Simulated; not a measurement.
# Sb4Ag2Pr2, r2SCAN: a self-consistent calculation at fixed positions

Program: an electronic-structure code (development build), plane waves with its own PAW datasets. The cell is a known structure type with other elements put in, at an estimated volume. It was generated, and needn't be a real material.

## Input

Lengths are in Å, energies in eV and positions fractional. Keys for the starting density, mixing and convergence are left out.

```yaml
crystal:
  lattice:
    - [4.32817233, 0.0, 0.0]
    - [0.0, 4.32817233, 0.0]
    - [0.0, 0.0, 10.63373125]
  atoms:
    - { symbol: Sb, position: [0.75, 0.25, 0.0] }
    - { symbol: Sb, position: [0.25, 0.75, 0.0] }
    - { symbol: Ag, position: [0.75, 0.25, 0.5] }
    - { symbol: Ag, position: [0.25, 0.75, 0.5] }
    - { symbol: Sb, position: [0.25, 0.25, 0.67363] }
    - { symbol: Sb, position: [0.75, 0.75, 0.32637] }
    - { symbol: Pr, position: [0.25, 0.25, 0.23788], spin: 2.0 }
    - { symbol: Pr, position: [0.75, 0.75, 0.76212], spin: -2.0 }
kpoints:
  mp_grid: { grid: [4, 4, 2], shift: [0.0, 0.0, 0.5] }
magnetization:
  spin_polarized: true
scf:
  occupations: { method: fermi_dirac }
hamiltonian:
  pseudopotentials: { kind: paw }
  xc: r2scan
basis:
  ecutwfc: 500
```

## Result

- Free energy: -55108.2164 eV per cell, -6888.5270 eV per atom (its zero depends on the PAW datasets)
- Energy extrapolated to zero smearing: -55108.1664 eV per cell
- Valence electrons: 124
- k-points at the start of the run: 16 (the crystal's symmetry wasn't imposed)
- Spin: collinear
- Total spin moment of the cell: about 0.0 μB

Electrons near each atom are the smooth valence density's integral over a sphere (radii in Å: Sb 1.40, Ag 1.40, Pr 1.40). The spheres may overlap, only waves up to 11 Å⁻¹ are summed, and the values aren't ionic charges. The spin moments are the program's own, from other spheres that don't overlap.

| Atom | Electrons | Spin moment, μB |
|---|---|---|
| Sb 1 | 13.14 | 0.00 |
| Sb 2 | 13.15 | 0.00 |
| Ag 3 | 18.13 | 0.00 |
| Ag 4 | 18.13 | 0.00 |
| Sb 5 | 13.28 | 0.03 |
| Sb 6 | 13.28 | -0.03 |
| Pr 7 | 10.43 | 2.14 |
| Pr 8 | 10.43 | -2.14 |

Long-wave Fourier components of the smooth valence density, as its integral over the cell times exp(-iG·r), in electrons:

| h k l | d, Å | Re | Im |
|---|---|---|---|
| 0 0 1 | 10.634 | -19.5 | 0.00 |
| 0 0 2 | 5.317 | 24.5 | 0.00 |
| 0 1 1 | 4.009 | 3.89 | 0.01 |
| 0 1 -1 | 4.009 | -3.89 | 0.01 |
| 1 0 1 | 4.009 | 3.89 | -0.01 |
| 1 0 -1 | 4.009 | -3.89 | -0.01 |
| 0 0 3 | 3.545 | 8.82 | 0.00 |
| 0 1 2 | 3.357 | -17.9 | 0.00 |
| 0 1 -2 | 3.357 | 17.9 | 0.00 |
| 1 0 2 | 3.357 | -17.9 | 0.00 |
| 1 0 -2 | 3.357 | 17.9 | 0.00 |
| 1 1 0 | 3.061 | 14.2 | 0.00 |
| 1 -1 0 | 3.061 | -14.2 | 0.00 |
| 1 1 1 | 2.941 | -0.19 | 0.00 |

This state isn't known to be the ground state. An open f shell has many self-consistent states, and a run often ends in a higher one.
